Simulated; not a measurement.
# AgNMn3, PBE: a self-consistent calculation at fixed positions

Program: an electronic-structure code (development build), plane waves with its own PAW datasets. The cell is strained, with displaced atoms. It was generated, and needn't be a real material.

## Input

Lengths are in Å, energies in eV and positions fractional. Keys for the starting density, mixing and convergence are left out.

```yaml
crystal:
  lattice:
    - [4.010561, -0.000538, 0.008055]
    - [-0.000538, 4.002681, -0.006703]
    - [0.008055, -0.006703, 3.997067]
  atoms:
    - { symbol: Ag, position: [0.001482, 0.995875, 0.007281] }
    - { symbol: "N", position: [0.519907, 0.500735, 0.489537] }
    - { symbol: Mn, position: [8.3e-05, 0.510083, 0.511885] }
    - { symbol: Mn, position: [0.498088, 0.012398, 0.48911] }
    - { symbol: Mn, position: [0.512142, 0.51131, 0.998115] }
kpoints:
  mp_grid: { grid: [5, 5, 5], shift: [0.0, 0.5, 0.0] }
magnetization:
  spin_polarized: false
scf:
  occupations: { method: fermi_dirac, width: 0.0889 }
  lower_state_search: "off"
hamiltonian:
  pseudopotentials: { kind: paw }
  xc: pbe
basis:
  ecutwfc: 420
```

## Result

- Free energy: -19669.7026 eV per cell, -3933.9405 eV per atom (its zero depends on the PAW datasets)
- Energy extrapolated to zero smearing: -19669.5813 eV per cell
- Valence electrons: 69
- k-points at the start of the run: 63
- Spin: not polarised

Electrons near each atom are the smooth valence density's integral over a sphere (radii in Å: Ag 1.40, N 1.02, Mn 1.40). The spheres may overlap, only waves up to 11 Å⁻¹ are summed, and the values aren't ionic charges.

| Atom | Electrons |
|---|---|
| Ag 1 | 18.20 |
| N 2 | 5.03 |
| Mn 3 | 14.70 |
| Mn 4 | 14.69 |
| Mn 5 | 14.70 |

Long-wave Fourier components of the smooth valence density, as its integral over the cell times exp(-iG·r), in electrons:

| h k l | d, Å | Re | Im |
|---|---|---|---|
| 1 0 0 | 4.011 | -0.93 | 1.13 |
| 0 1 0 | 4.003 | -0.99 | 1.08 |
| 0 0 1 | 3.997 | -0.94 | -0.72 |
| 1 0 1 | 2.837 | 5.19 | 1.35 |
| 1 -1 0 | 2.833 | 5.22 | -2.42 |
| 0 1 -1 | 2.833 | 5.29 | 3.06 |
| 1 1 0 | 2.833 | 5.10 | -0.39 |
| 1 0 -1 | 2.825 | 5.16 | -0.61 |
| 0 1 1 | 2.824 | 5.09 | -0.72 |
| 1 -1 1 | 2.317 | 32.9 | 0.66 |
| 1 1 1 | 2.312 | 32.8 | -2.44 |
| 1 1 -1 | 2.311 | 32.8 | -1.28 |
| 1 -1 -1 | 2.306 | 32.9 | 1.81 |
| 2 0 0 | 2.005 | 32.7 | -1.62 |

This state isn't known to be the ground state.
